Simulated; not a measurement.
# AuCo2B2, r2SCAN0: a self-consistent calculation at fixed positions

Program: an electronic-structure code (development build), plane waves with its own PAW datasets. The cell is a known structure type with other elements put in, at an estimated volume. It was generated, and needn't be a real material.

## Input

Lengths are in Å, energies in eV and positions fractional. Keys for the starting density, mixing and convergence are left out.

```yaml
crystal:
  lattice:
    - [0.0, 3.383396, 0.0]
    - [3.383396, 0.0, 0.0]
    - [1.691698, 1.691698, -4.237542]
  atoms:
    - { symbol: Au, position: [0.0, 0.0, 0.0] }
    - { symbol: Co, position: [0.75, 0.25, 0.5] }
    - { symbol: Co, position: [0.25, 0.75, 0.5] }
    - { symbol: B, position: [0.3745, 0.3745, 0.251] }
    - { symbol: B, position: [0.6255, 0.6255, 0.749] }
kpoints:
  mp_grid: { grid: [4, 4, 3], shift: [0, 0, 0] }
magnetization:
  spin_polarized: false
scf:
  occupations: { method: fermi_dirac }
hamiltonian:
  pseudopotentials: { kind: paw }
  xc: r2scan0
basis:
  ecutwfc: 500
```

## Result

The hybrid ran on the mesh above. Its free energy and density were then corrected to a 6×6×4 mesh, by adding the change that an r2SCAN run showed between the two meshes.

- Free energy: -23728.2675 eV per cell, -4745.6535 eV per atom (its zero depends on the PAW datasets)
- Valence electrons: 59
- k-points at the start of the run: 17
- Spin: not polarised

Electrons near each atom are the smooth valence density's integral over a sphere (radii in Å: Au 1.40, Co 1.39, B 1.15). The spheres may overlap, only waves up to 11 Å⁻¹ are summed, and the values aren't ionic charges.

| Atom | Electrons |
|---|---|
| Au 1 | 18.10 |
| Co 2 | 17.84 |
| Co 3 | 17.84 |
| B 4 | 3.05 |
| B 5 | 3.05 |

Long-wave Fourier components of the smooth valence density, as its integral over the cell times exp(-iG·r), in electrons:

| h k l | d, Å | Re | Im |
|---|---|---|---|
| 0 0 1 | 4.237 | -14.4 | 0.00 |
| 0 1 0 | 3.142 | 10.2 | 0.00 |
| 0 1 1 | 3.142 | 10.2 | 0.00 |
| 1 0 0 | 3.142 | 10.2 | 0.00 |
| 1 0 1 | 3.142 | 10.2 | 0.00 |
| 1 1 1 | 2.392 | -11.3 | 0.00 |
| 1 -1 0 | 2.392 | -11.3 | 0.00 |
| 0 1 2 | 2.168 | 9.07 | 0.00 |
| 0 1 -1 | 2.168 | 9.07 | 0.00 |
| 1 0 2 | 2.168 | 9.07 | 0.00 |
| 1 0 -1 | 2.168 | 9.07 | 0.00 |
| 0 0 2 | 2.119 | 26.7 | 0.00 |
| 1 1 0 | 2.083 | 27.3 | 0.00 |
| 1 1 2 | 2.083 | 27.3 | 0.00 |

This state isn't known to be the ground state.
